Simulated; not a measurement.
# SiCs2F6, r2SCAN: a self-consistent calculation at fixed positions

Program: an electronic-structure code (development build), plane waves with its own PAW datasets. The cell is strained, with displaced atoms. It was generated, and needn't be a real material.

## Input

Lengths are in Å, energies in eV and positions fractional. Keys for the starting density, mixing and convergence are left out.

```yaml
crystal:
  lattice:
    - [-0.037618, 4.31367, 4.363877]
    - [4.310149, -0.010061, 4.33632]
    - [4.357993, 4.333957, -0.057905]
  atoms:
    - { symbol: Si, position: [0.996454, 0.997121, 0.002203] }
    - { symbol: Cs, position: [0.24677, 0.247755, 0.237375] }
    - { symbol: Cs, position: [0.752599, 0.755111, 0.742382] }
    - { symbol: F, position: [0.78377, 0.229566, 0.206564] }
    - { symbol: F, position: [0.195892, 0.783702, 0.228805] }
    - { symbol: F, position: [0.208501, 0.771557, 0.799784] }
    - { symbol: F, position: [0.793544, 0.210683, 0.787177] }
    - { symbol: F, position: [0.202325, 0.211223, 0.784425] }
    - { symbol: F, position: [0.785189, 0.784611, 0.21704] }
kpoints:
  mp_grid: { grid: [4, 4, 4], shift: [0.0, 0.5, 0.0] }
magnetization:
  spin_polarized: false
scf:
  occupations: { method: gaussian, width: 0.0284 }
  lower_state_search: "off"
hamiltonian:
  pseudopotentials: { kind: paw }
  xc: r2scan
basis:
  ecutwfc: 500
```

## Result

- Free energy: -16881.2038 eV per cell, -1875.6893 eV per atom (its zero depends on the PAW datasets)
- Energy extrapolated to zero smearing: -16881.2038 eV per cell
- Valence electrons: 64
- k-points at the start of the run: 32
- Spin: not polarised

Electrons near each atom are the smooth valence density's integral over a sphere (radii in Å: Si 1.40, Cs 1.40, F 0.96). The spheres may overlap, only waves up to 11 Å⁻¹ are summed, and the values aren't ionic charges.

| Atom | Electrons |
|---|---|
| Si 1 | 4.87 |
| Cs 2 | 6.71 |
| Cs 3 | 6.71 |
| F 4 | 6.72 |
| F 5 | 6.74 |
| F 6 | 6.74 |
| F 7 | 6.75 |
| F 8 | 6.74 |
| F 9 | 6.74 |

Long-wave Fourier components of the smooth valence density, as the integral over the cell of the density times exp(-iG·r), in electrons:

| h k l | d, Å | Re | Im |
|---|---|---|---|
| 0 0 1 | 5.075 | 11.2 | -0.24 |
| 1 0 0 | 5.044 | 12.6 | 0.39 |
| 0 1 0 | 5.002 | 9.98 | 0.11 |
| 1 1 1 | 4.987 | 10.8 | 0.18 |
| 1 1 0 | 4.378 | 5.46 | 0.46 |
| 0 1 1 | 4.352 | 5.19 | -0.58 |
| 1 0 1 | 4.329 | 5.60 | 0.03 |
| 1 0 -1 | 3.117 | -1.27 | -0.31 |
| 0 1 -1 | 3.089 | -2.12 | -1.13 |
| 1 1 2 | 3.073 | -1.78 | 1.93 |
| 2 1 1 | 3.068 | -0.71 | -0.46 |
| 1 -1 0 | 3.066 | -1.76 | -0.07 |
| 1 2 1 | 3.057 | -2.14 | -0.03 |
| 1 1 -1 | 2.656 | -1.00 | -0.09 |

This state isn't known to be the ground state.
